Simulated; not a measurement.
# Cl5Ga2, PBE: a self-consistent calculation at fixed positions

Program: an electronic-structure code (development build), plane waves with its own PAW datasets. The cell is a crystal's, with a point defect. It was generated, and needn't be a real material.

## Input

Lengths are in Å, energies in eV and positions fractional. Keys for the starting density, mixing and convergence are left out.

```yaml
crystal:
  lattice:
    - [-0.005838, 6.752372, -0.01644]
    - [5.938786, -3.381274, 0.013882]
    - [-1.857497, 3.391503, -5.665836]
  atoms:
    - { symbol: Cl, position: [0.714807, 0.989574, 0.009463] }
    - { symbol: Cl, position: [0.267887, 0.001839, 0.99732] }
    - { symbol: Cl, position: [0.308026, 0.181922, 0.563541] }
    - { symbol: Cl, position: [0.699315, 0.821142, 0.438741] }
    - { symbol: Cl, position: [0.183409, 0.545982, 0.18975] }
    - { symbol: Ga, position: [0.338767, 0.89845, 0.218448] }
    - { symbol: Ga, position: [0.671566, 0.09209, 0.755933] }
kpoints:
  mp_grid: { grid: [3, 3, 3], shift: [0.5, 0.5, 0.0] }
magnetization:
  spin_polarized: false
scf:
  occupations: { method: fermi_dirac }
  lower_state_search: "off"
hamiltonian:
  pseudopotentials: { kind: paw }
  xc: pbe
basis:
  ecutwfc: 420
```

## Result

- Free energy: -12969.2719 eV per cell, -1852.7531 eV per atom (its zero depends on the PAW datasets)
- Energy extrapolated to zero smearing: -12969.2090 eV per cell
- Valence electrons: 61
- k-points at the start of the run: 14
- Spin: not polarised

Electrons near each atom are the smooth valence density's integral over a sphere (radii in Å: Cl 1.28, Ga 1.40). The spheres may overlap, only waves up to 11 Å⁻¹ are summed, and the values aren't ionic charges.

| Atom | Electrons |
|---|---|
| Cl 1 | 6.32 |
| Cl 2 | 6.26 |
| Cl 3 | 6.21 |
| Cl 4 | 6.29 |
| Cl 5 | 6.30 |
| Ga 6 | 12.63 |
| Ga 7 | 12.15 |

Long-wave Fourier components of the smooth valence density, as its integral over the cell times exp(-iG·r), in electrons:

| h k l | d, Å | Re | Im |
|---|---|---|---|
| 0 0 1 | 5.656 | 5.46 | -5.30 |
| 0 1 0 | 5.639 | 29.3 | 2.45 |
| 1 -1 1 | 5.540 | -14.7 | 4.94 |
| 1 0 0 | 5.518 | -14.7 | -4.89 |
| 1 0 1 | 4.857 | -17.9 | -5.06 |
| 1 -1 0 | 4.843 | -16.9 | 5.16 |
| 0 1 -1 | 4.816 | -10.8 | -3.18 |
| 0 1 1 | 3.486 | 20.2 | 5.70 |
| 1 -1 2 | 3.429 | 18.7 | 1.04 |
| 1 -2 1 | 3.416 | -8.40 | -4.09 |
| 1 0 -1 | 3.413 | 17.2 | -1.70 |
| 1 1 0 | 3.411 | -8.75 | 4.31 |
| 2 -1 1 | 3.376 | 23.4 | -1.37 |
| 1 0 2 | 2.956 | -5.01 | 2.21 |

This state isn't known to be the ground state.
